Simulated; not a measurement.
# O7Cu2Si2, r2SCAN: a self-consistent calculation at fixed positions

Program: an electronic-structure code (development build), plane waves with its own PAW datasets. The cell is a known structure type with other elements put in, at an estimated volume. It was generated, and needn't be a real material.

## Input

Lengths are in Å, energies in eV and positions fractional. Keys for the starting density, mixing and convergence are left out.

```yaml
crystal:
  lattice:
    - [3.273388, 4.236149, 0.0]
    - [3.273388, -4.236149, 0.0]
    - [0.98252, 0.0, -4.374016]
  atoms:
    - { symbol: O, position: [0.0, 0.0, 0.0] }
    - { symbol: O, position: [0.388, 0.078, 0.292] }
    - { symbol: O, position: [0.922, 0.612, 0.708] }
    - { symbol: O, position: [0.612, 0.922, 0.708] }
    - { symbol: O, position: [0.078, 0.388, 0.292] }
    - { symbol: Cu, position: [0.307, 0.693, 0.5], spin: 1.0 }
    - { symbol: Cu, position: [0.693, 0.307, 0.5], spin: 1.0 }
    - { symbol: Si, position: [0.21, 0.21, 0.108] }
    - { symbol: Si, position: [0.79, 0.79, 0.892] }
    - { symbol: O, position: [0.392, 0.392, 0.767] }
    - { symbol: O, position: [0.608, 0.608, 0.233] }
kpoints:
  mp_grid: { grid: [4, 4, 4], shift: [0.5, 0.5, 0.0] }
magnetization:
  spin_polarized: true
scf:
  occupations: { method: fermi_dirac }
hamiltonian:
  pseudopotentials: { kind: paw }
  xc: r2scan
basis:
  ecutwfc: 500
```

## Result

- Free energy: -18520.5391 eV per cell, -1683.6854 eV per atom (its zero depends on the PAW datasets)
- Energy extrapolated to zero smearing: -18520.4890 eV per cell
- Valence electrons: 88
- k-points at the start of the run: 22
- Spin: collinear
- Total spin moment of the cell: about 4.0 μB

Electrons near each atom are the smooth valence density's integral over a sphere (radii in Å: O 0.95, Cu 1.40, Si 1.40). The spheres may overlap, only waves up to 11 Å⁻¹ are summed, and the values aren't ionic charges. The spin moments are the program's own, from other spheres that don't overlap.

| Atom | Electrons | Spin moment, μB |
|---|---|---|
| O 1 | 6.10 | 0.05 |
| O 2 | 5.84 | 0.22 |
| O 3 | 5.84 | 0.22 |
| O 4 | 5.84 | 0.22 |
| O 5 | 5.84 | 0.22 |
| Cu 6 | 18.43 | 0.96 |
| Cu 7 | 18.43 | 0.96 |
| Si 8 | 7.68 | 0.00 |
| Si 9 | 7.68 | 0.00 |
| O 10 | 5.72 | 0.42 |
| O 11 | 5.72 | 0.42 |

Long-wave Fourier components of the smooth valence density, as its integral over the cell times exp(-iG·r), in electrons:

| h k l | d, Å | Re | Im |
|---|---|---|---|
| 0 1 0 | 5.100 | -12.4 | 0.00 |
| 1 0 0 | 5.100 | -12.4 | 0.00 |
| 0 0 1 | 4.374 | -28.6 | 0.00 |
| 1 -1 0 | 4.236 | -12.7 | 0.00 |
| 0 1 1 | 3.651 | 8.90 | 0.00 |
| 1 0 1 | 3.651 | 8.90 | 0.00 |
| 1 1 0 | 3.194 | 15.7 | 0.00 |
| 0 1 -1 | 3.066 | 19.5 | 0.00 |
| 1 0 -1 | 3.066 | 19.5 | 0.00 |
| 1 -1 1 | 3.043 | 30.4 | 0.00 |
| 1 -1 -1 | 3.043 | 30.4 | 0.00 |
| 1 1 1 | 2.900 | -32.7 | 0.00 |
| 1 -2 0 | 2.583 | 19.9 | 0.00 |
| 2 -1 0 | 2.583 | 19.9 | 0.00 |

This state isn't known to be the ground state.
